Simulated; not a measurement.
# Ca2Ru2O6, PBEsol: a self-consistent calculation at fixed positions

Program: an electronic-structure code (development build), plane waves with its own PAW datasets. The cell is a known structure type with other elements put in, then strained and with its atoms displaced. It was generated, and needn't be a real material.

## Input

Lengths are in Å, energies in eV and positions fractional. Keys for the starting density, mixing and convergence are left out.

```yaml
crystal:
  lattice:
    - [3.047838, -0.048655, 0.043045]
    - [1.600579, -4.976026, -0.029178]
    - [-0.100173, -0.074886, -7.075406]
  atoms:
    - { symbol: Ca, position: [0.202607, 0.49419, 0.007356] }
    - { symbol: Ca, position: [0.729563, 0.510575, 0.514089] }
    - { symbol: Ru, position: [0.007656, 0.009057, 0.769712] }
    - { symbol: Ru, position: [0.004916, 0.99559, 0.260563] }
    - { symbol: O, position: [0.922809, 0.166363, 0.008954] }
    - { symbol: O, position: [0.038709, 0.859211, 0.515643] }
    - { symbol: O, position: [0.596018, 0.753518, 0.808801] }
    - { symbol: O, position: [0.338841, 0.266245, 0.297783] }
    - { symbol: O, position: [0.605706, 0.746163, 0.215789] }
    - { symbol: O, position: [0.399636, 0.244604, 0.708286] }
kpoints:
  mp_grid: { grid: [6, 4, 3], shift: [0.0, 0.0, 0.0] }
magnetization:
  spin_polarized: false
scf:
  occupations: { method: fermi_dirac }
  lower_state_search: "off"
hamiltonian:
  pseudopotentials: { kind: paw }
  xc: pbesol
basis:
  ecutwfc: 420
```

## Result

- Free energy: -18588.3504 eV per cell, -1858.8350 eV per atom (its zero depends on the PAW datasets)
- Energy extrapolated to zero smearing: -18588.2186 eV per cell
- Valence electrons: 88
- k-points at the start of the run: 38
- Spin: not polarised

Electrons near each atom are the smooth valence density's integral over a sphere (radii in Å: Ca 1.40, Ru 1.40, O 0.95). The spheres may overlap, only waves up to 11 Å⁻¹ are summed, and the values aren't ionic charges.

| Atom | Electrons |
|---|---|
| Ca 1 | 8.83 |
| Ca 2 | 8.72 |
| Ru 3 | 16.19 |
| Ru 4 | 15.87 |
| O 5 | 5.81 |
| O 6 | 5.76 |
| O 7 | 5.74 |
| O 8 | 5.67 |
| O 9 | 5.70 |
| O 10 | 5.74 |

Long-wave Fourier components of the smooth valence density, as the integral over the cell of the density times exp(-iG·r), in electrons:

| h k l | d, Å | Re | Im |
|---|---|---|---|
| 0 0 1 | 7.072 | 0.97 | 0.31 |
| 0 1 0 | 4.949 | 16.1 | -0.62 |
| 0 1 1 | 4.096 | 0.65 | -2.68 |
| 0 1 -1 | 4.014 | -0.51 | -4.06 |
| 0 0 2 | 3.536 | -15.1 | 2.42 |
| 1 1 0 | 2.938 | 12.9 | -1.92 |
| 0 1 2 | 2.907 | -24.2 | 4.11 |
| 1 0 0 | 2.885 | 14.5 | -0.68 |
| 0 1 -2 | 2.848 | -22.8 | -3.72 |
| 1 1 -1 | 2.734 | -1.46 | 0.77 |
| 1 0 -1 | 2.703 | 2.97 | -2.92 |
| 1 1 1 | 2.692 | -0.70 | 2.66 |
| 1 0 1 | 2.641 | 0.86 | -5.02 |
| 0 2 0 | 2.474 | 6.82 | 0.22 |

This state isn't known to be the ground state.
